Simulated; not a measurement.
# Eu2Si2K2S8, LDA: a self-consistent calculation at fixed positions

Program: an electronic-structure code (development build), plane waves with its own PAW datasets. The cell is strained, with displaced atoms. It was generated, and needn't be a real material.

## Input

Lengths are in Å, energies in eV and positions fractional. Keys for the starting density, mixing and convergence are left out.

```yaml
crystal:
  lattice:
    - [6.361916, 0.033509, -0.046348]
    - [0.034323, 6.465473, 0.024089]
    - [-2.655519, 0.016167, 8.042475]
  atoms:
    - { symbol: Eu, position: [0.28075, 0.193849, 0.447968] }
    - { symbol: Eu, position: [0.739461, 0.69903, 0.543067] }
    - { symbol: Si, position: [0.711766, 0.172679, 0.330388] }
    - { symbol: Si, position: [0.282742, 0.702332, 0.686338] }
    - { symbol: K, position: [0.223558, 0.19295, 0.921183] }
    - { symbol: K, position: [0.780899, 0.68603, 0.072624] }
    - { symbol: S, position: [0.476175, 0.946418, 0.716711] }
    - { symbol: S, position: [0.51112, 0.459288, 0.290149] }
    - { symbol: S, position: [0.522023, 0.42688, 0.727897] }
    - { symbol: S, position: [0.469852, 0.942464, 0.267982] }
    - { symbol: S, position: [0.897991, 0.152289, 0.176711] }
    - { symbol: S, position: [0.097363, 0.653417, 0.829673] }
    - { symbol: S, position: [0.099922, 0.628042, 0.437944] }
    - { symbol: S, position: [0.926314, 0.111716, 0.567908] }
kpoints:
  mp_grid: { grid: [3, 3, 3], shift: [0.5, 0.0, 0.0] }
magnetization:
  spin_polarized: false
scf:
  occupations: { method: fermi_dirac }
  lower_state_search: "off"
hamiltonian:
  pseudopotentials: { kind: paw }
  xc: lda
basis:
  ecutwfc: 420
```

## Result

- Free energy: -28303.7635 eV per cell, -2021.6974 eV per atom (its zero depends on the PAW datasets)
- Energy extrapolated to zero smearing: -28302.8743 eV per cell
- Valence electrons: 108
- k-points at the start of the run: 14
- Spin: not polarised

Electrons near each atom are the smooth valence density's integral over a sphere (radii in Å: Eu 1.40, Si 1.40, K 1.40, S 1.32). The spheres may overlap, only waves up to 11 Å⁻¹ are summed, and the values aren't ionic charges.

| Atom | Electrons |
|---|---|
| Eu 1 | 14.77 |
| Eu 2 | 14.76 |
| Si 3 | 4.37 |
| Si 4 | 4.51 |
| K 5 | 7.84 |
| K 6 | 7.82 |
| S 7 | 5.56 |
| S 8 | 5.40 |
| S 9 | 5.33 |
| S 10 | 5.47 |
| S 11 | 5.48 |
| S 12 | 5.53 |
| S 13 | 5.44 |
| S 14 | 5.47 |

Long-wave Fourier components of the smooth valence density, as its integral over the cell times exp(-iG·r), in electrons:

| h k l | d, Å | Re | Im |
|---|---|---|---|
| 0 0 1 | 8.023 | -26.6 | -0.27 |
| 0 1 0 | 6.465 | 1.06 | 0.55 |
| 1 0 0 | 6.026 | -5.37 | -1.03 |
| 1 0 -1 | 5.791 | -0.10 | -0.74 |
| 0 1 1 | 5.053 | -9.57 | -4.16 |
| 0 1 -1 | 5.016 | 7.72 | 3.41 |
| 1 1 0 | 4.436 | -24.1 | -5.73 |
| 1 -1 0 | 4.381 | 23.5 | -9.42 |
| 1 1 -1 | 4.328 | 9.79 | 0.57 |
| 1 -1 -1 | 4.300 | -10.6 | 3.77 |
| 1 0 1 | 4.213 | 9.23 | 0.86 |
| 0 0 2 | 4.011 | 11.0 | 1.75 |
| 1 0 -2 | 3.979 | -12.5 | 2.86 |
| 1 1 1 | 3.550 | 7.29 | 0.34 |

This state isn't known to be the ground state.
